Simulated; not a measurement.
# SnCu2Se4Bi, PBE: a self-consistent calculation at fixed positions

Program: an electronic-structure code (development build), plane waves with its own PAW datasets. The cell is a crystal's, with a point defect. It was generated, and needn't be a real material.

## Input

Lengths are in Å, energies in eV and positions fractional. Keys for the starting density, mixing and convergence are left out.

```yaml
crystal:
  lattice:
    - [0.112761, 5.933949, -0.064334]
    - [6.075801, 0.112761, -0.021617]
    - [3.115825, 3.087471, -5.926892]
  atoms:
    - { symbol: Sn, position: [0.500912, 0.497755, 0.012353] }
    - { symbol: Cu, position: [0.622826, 0.627231, 0.261247] }
    - { symbol: Se, position: [0.365445, 0.876831, 0.749671] }
    - { symbol: Se, position: [0.099608, 0.087459, 0.276995] }
    - { symbol: Se, position: [0.910679, 0.380044, 0.730981] }
    - { symbol: Se, position: [0.753133, 0.255505, 0.488035] }
    - { symbol: Cu, position: [0.24064, 0.7453, 0.497223] }
    - { symbol: Bi, position: [0.983297, 0.987251, 0.01825] }
kpoints:
  mp_grid: { grid: [4, 4, 3], shift: [0.5, 0.5, 0.5] }
magnetization:
  spin_polarized: false
scf:
  occupations: { method: cold, width: 0.011 }
  lower_state_search: "off"
hamiltonian:
  pseudopotentials: { kind: paw }
  xc: pbe
basis:
  ecutwfc: 420
```

## Result

- Free energy: -53544.9663 eV per cell, -6693.1208 eV per atom (its zero depends on the PAW datasets)
- Energy extrapolated to zero smearing: -53544.9663 eV per cell
- Valence electrons: 131
- k-points at the start of the run: 24
- Spin: not polarised

Electrons near each atom are the smooth valence density's integral over a sphere (radii in Å: Sn 1.40, Cu 1.40, Se 1.40, Bi 1.40). The spheres may overlap, only waves up to 11 Å⁻¹ are summed, and the values aren't ionic charges.

| Atom | Electrons |
|---|---|
| Sn 1 | 12.19 |
| Cu 2 | 18.53 |
| Se 3 | 15.09 |
| Se 4 | 15.09 |
| Se 5 | 15.07 |
| Se 6 | 14.97 |
| Cu 7 | 18.46 |
| Bi 8 | 13.02 |

Long-wave Fourier components of the smooth valence density, as its integral over the cell times exp(-iG·r), in electrons:

| h k l | d, Å | Re | Im |
|---|---|---|---|
| 0 0 1 | 5.883 | -13.2 | -6.92 |
| 0 1 1 | 5.411 | 5.74 | -1.34 |
| 0 1 0 | 5.382 | -1.01 | 9.56 |
| 1 0 1 | 5.342 | 4.64 | 7.64 |
| 1 0 0 | 5.250 | 3.02 | -1.15 |
| 1 1 1 | 4.324 | -11.8 | -4.85 |
| 1 -1 0 | 4.165 | -5.06 | 0.43 |
| 1 1 2 | 3.519 | 46.4 | 52.3 |
| 1 1 0 | 3.451 | 47.0 | -47.0 |
| 1 -1 1 | 3.417 | 41.2 | -50.1 |
| 1 -1 -1 | 3.383 | 44.7 | 50.9 |
| 0 1 2 | 3.304 | 0.03 | 1.92 |
| 1 0 2 | 3.304 | 2.24 | -5.52 |
| 0 1 -1 | 3.285 | -3.51 | -2.50 |

This state isn't known to be the ground state.
